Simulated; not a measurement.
# BiCl, revPBE: a self-consistent calculation at fixed positions

Program: an electronic-structure code (development build), plane waves with its own PAW datasets. The cell is a known structure type with other elements put in, at an estimated volume. It was generated, and needn't be a real material.

## Input

Lengths are in Å, energies in eV and positions fractional. Keys for the starting density, mixing and convergence are left out.

```yaml
crystal:
  lattice:
    - [0.0, 3.157461, 3.157461]
    - [3.157461, 0.0, 3.157461]
    - [3.157461, 3.157461, 0.0]
  atoms:
    - { symbol: Bi, position: [0.0, 0.0, 0.0] }
    - { symbol: Cl, position: [0.5, 0.5, 0.5] }
kpoints:
  mp_grid: { grid: [5, 5, 5], shift: [0.0, 0.0, 0.0] }
magnetization:
  spin_polarized: false
scf:
  occupations: { method: methfessel_paxton, width: 0.1166 }
  lower_state_search: "off"
hamiltonian:
  pseudopotentials: { kind: paw }
  xc: revpbe
basis:
  ecutwfc: 420
```

## Result

- Free energy: -13489.4807 eV per cell, -6744.7404 eV per atom (its zero depends on the PAW datasets)
- Energy extrapolated to zero smearing: -13489.4792 eV per cell
- Valence electrons: 22
- k-points at the start of the run: 10
- Spin: not polarised

Electrons near each atom are the smooth valence density's integral over a sphere (radii in Å: Bi 1.40, Cl 1.28). The spheres may overlap, only waves up to 11 Å⁻¹ are summed, and the values aren't ionic charges.

| Atom | Electrons |
|---|---|
| Bi 1 | 12.58 |
| Cl 2 | 6.09 |

Long-wave Fourier components of the smooth valence density, as its integral over the cell times exp(-iG·r), in electrons:

| h k l | d, Å | Re | Im |
|---|---|---|---|
| 0 1 0 | 3.646 | 5.00 | 0.00 |
| 1 0 0 | 3.646 | 5.00 | 0.00 |
| 1 1 1 | 3.646 | 5.00 | 0.00 |
| 0 0 1 | 3.646 | 5.00 | 0.00 |
| 1 1 0 | 3.158 | 12.0 | 0.00 |
| 0 1 1 | 3.158 | 12.0 | 0.00 |
| 1 0 1 | 3.158 | 12.0 | 0.00 |
| 0 1 -1 | 2.233 | 7.26 | 0.00 |
| 1 0 -1 | 2.233 | 7.26 | 0.00 |
| 1 2 1 | 2.233 | 7.26 | 0.00 |
| 1 -1 0 | 2.233 | 7.26 | 0.00 |
| 2 1 1 | 2.233 | 7.26 | 0.00 |
| 1 1 2 | 2.233 | 7.26 | 0.00 |
| 0 2 1 | 1.904 | 2.90 | 0.00 |

This state isn't known to be the ground state.
